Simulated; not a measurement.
# AsBi2O4Br, r2SCAN: a self-consistent calculation at fixed positions

Program: an electronic-structure code (development build), plane waves with its own PAW datasets. The cell is a known structure type with other elements put in, then strained and with its atoms displaced. It was generated, and needn't be a real material.

## Input

Lengths are in Å, energies in eV and positions fractional. Keys for the starting density, mixing and convergence are left out.

```yaml
crystal:
  lattice:
    - [3.846097, 0.014177, -0.000291]
    - [0.014177, 3.786486, -0.055568]
    - [-0.000682, -0.130435, 8.957492]
  atoms:
    - { symbol: As, position: [0.949785, 0.024996, 0.998437] }
    - { symbol: Bi, position: [0.452224, 0.470316, 0.708447] }
    - { symbol: Bi, position: [0.484615, 0.467181, 0.285218] }
    - { symbol: O, position: [0.453257, 0.992487, 0.858157] }
    - { symbol: O, position: [0.970557, 0.507599, 0.83868] }
    - { symbol: O, position: [0.521612, 0.019519, 0.163969] }
    - { symbol: O, position: [0.013538, 0.534245, 0.143142] }
    - { symbol: Br, position: [0.989573, 0.988997, 0.494842] }
kpoints:
  mp_grid: { grid: [5, 5, 2], shift: [0.0, 0.0, 0.0] }
magnetization:
  spin_polarized: false
scf:
  occupations: { method: fermi_dirac, width: 0.081 }
  lower_state_search: "off"
hamiltonian:
  pseudopotentials: { kind: paw }
  xc: r2scan
basis:
  ecutwfc: 500
```

## Result

- Free energy: -34750.7884 eV per cell, -4343.8485 eV per atom (its zero depends on the PAW datasets)
- Energy extrapolated to zero smearing: -34750.7884 eV per cell
- Valence electrons: 76
- k-points at the start of the run: 26
- Spin: not polarised

Electrons near each atom are the smooth valence density's integral over a sphere (radii in Å: As 1.40, Bi 1.40, O 0.95, Br 1.40). The spheres may overlap, only waves up to 11 Å⁻¹ are summed, and the values aren't ionic charges.

| Atom | Electrons |
|---|---|
| As 1 | 13.48 |
| Bi 2 | 12.68 |
| Bi 3 | 12.83 |
| O 4 | 5.61 |
| O 5 | 5.64 |
| O 6 | 5.73 |
| O 7 | 5.62 |
| Br 8 | 6.16 |

Long-wave Fourier components of the smooth valence density, as its integral over the cell times exp(-iG·r), in electrons:

| h k l | d, Å | Re | Im |
|---|---|---|---|
| 0 0 1 | 8.955 | 14.7 | -0.29 |
| 0 0 2 | 4.477 | -9.41 | -0.10 |
| 1 0 0 | 3.846 | -3.93 | -0.33 |
| 0 1 0 | 3.785 | -3.65 | -4.22 |
| 1 0 1 | 3.534 | 13.3 | 4.87 |
| 1 0 -1 | 3.534 | 8.77 | 2.38 |
| 0 1 -1 | 3.524 | 11.5 | 0.27 |
| 0 1 1 | 3.450 | 11.1 | -1.25 |
| 0 0 3 | 2.985 | 0.29 | 0.95 |
| 0 1 -2 | 2.933 | 25.5 | -0.39 |
| 1 0 2 | 2.917 | 24.8 | 5.48 |
| 1 0 -2 | 2.917 | 25.3 | 5.34 |
| 0 1 2 | 2.850 | 24.7 | 2.63 |
| 1 1 0 | 2.708 | 8.15 | 7.44 |

This state isn't known to be the ground state.
